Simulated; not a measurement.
# SeCs2Cl6, a composed functional: a self-consistent calculation at fixed positions

Program: an electronic-structure code (development build), plane waves with its own PAW datasets. The cell is strained, with displaced atoms. It was generated, and needn't be a real material.

## Input

Lengths are in Å, energies in eV and positions fractional. Keys for the starting density, mixing and convergence are left out.

```yaml
crystal:
  lattice:
    - [-0.061665, 5.305605, 5.223223]
    - [5.25157, -0.060505, 5.222063]
    - [5.164443, 5.217318, 0.026622]
  atoms:
    - { symbol: Se, position: [0.990505, 0.003267, 0.995671] }
    - { symbol: Cs, position: [0.252694, 0.246653, 0.253725] }
    - { symbol: Cs, position: [0.741488, 0.74619, 0.75859] }
    - { symbol: Cl, position: [0.766851, 0.235923, 0.249305] }
    - { symbol: Cl, position: [0.234654, 0.775931, 0.22652] }
    - { symbol: Cl, position: [0.234119, 0.772273, 0.758087] }
    - { symbol: Cl, position: [0.759762, 0.242473, 0.763182] }
    - { symbol: Cl, position: [0.236547, 0.234474, 0.761582] }
    - { symbol: Cl, position: [0.766119, 0.756803, 0.229032] }
kpoints:
  mp_grid: { grid: [2, 2, 2], shift: [0, 0, 0] }
magnetization:
  spin_polarized: false
scf:
  occupations: { method: fermi_dirac }
hamiltonian:
  pseudopotentials: { kind: paw }
  xc: { exchange: pbe, correlation: pbe, exx: { coeff: 0.406 } }
basis:
  ecutwfc: 420
```

## Result

The hybrid ran on the mesh above. Its free energy and density were then corrected to a 3×3×3 mesh, by adding the change that a PBE run showed between the two meshes.

- Free energy: -23320.8925 eV per cell, -2591.2103 eV per atom (its zero depends on the PAW datasets)
- Valence electrons: 76
- k-points at the start of the run: 8
- Spin: not polarised

Electrons near each atom are the smooth valence density's integral over a sphere (radii in Å: Se 1.40, Cs 1.40, Cl 1.28). The spheres may overlap, only waves up to 11 Å⁻¹ are summed, and the values aren't ionic charges.

| Atom | Electrons |
|---|---|
| Se 1 | 14.52 |
| Cs 2 | 6.68 |
| Cs 3 | 6.68 |
| Cl 4 | 6.16 |
| Cl 5 | 6.17 |
| Cl 6 | 6.17 |
| Cl 7 | 6.18 |
| Cl 8 | 6.18 |
| Cl 9 | 6.18 |

Long-wave Fourier components of the smooth valence density, as the integral over the cell of the density times exp(-iG·r), in electrons:

| h k l | d, Å | Re | Im |
|---|---|---|---|
| 1 0 0 | 6.115 | 16.8 | 0.81 |
| 0 1 0 | 6.113 | 17.5 | -0.40 |
| 1 1 1 | 6.021 | 16.5 | 0.83 |
| 0 0 1 | 5.980 | 17.1 | 0.39 |
| 1 0 1 | 5.290 | 12.9 | 0.80 |
| 0 1 1 | 5.237 | 12.8 | 1.19 |
| 1 1 0 | 5.209 | 12.8 | -0.95 |
| 1 -1 0 | 3.776 | 11.7 | -0.28 |
| 2 1 1 | 3.722 | 11.4 | 0.72 |
| 1 2 1 | 3.703 | 11.4 | 0.18 |
| 0 1 -1 | 3.702 | 11.5 | 0.74 |
| 1 0 -1 | 3.684 | 11.4 | 0.88 |
| 1 1 2 | 3.670 | 11.3 | 1.94 |
| 2 0 1 | 3.211 | 11.1 | 1.43 |

This state isn't known to be the ground state.
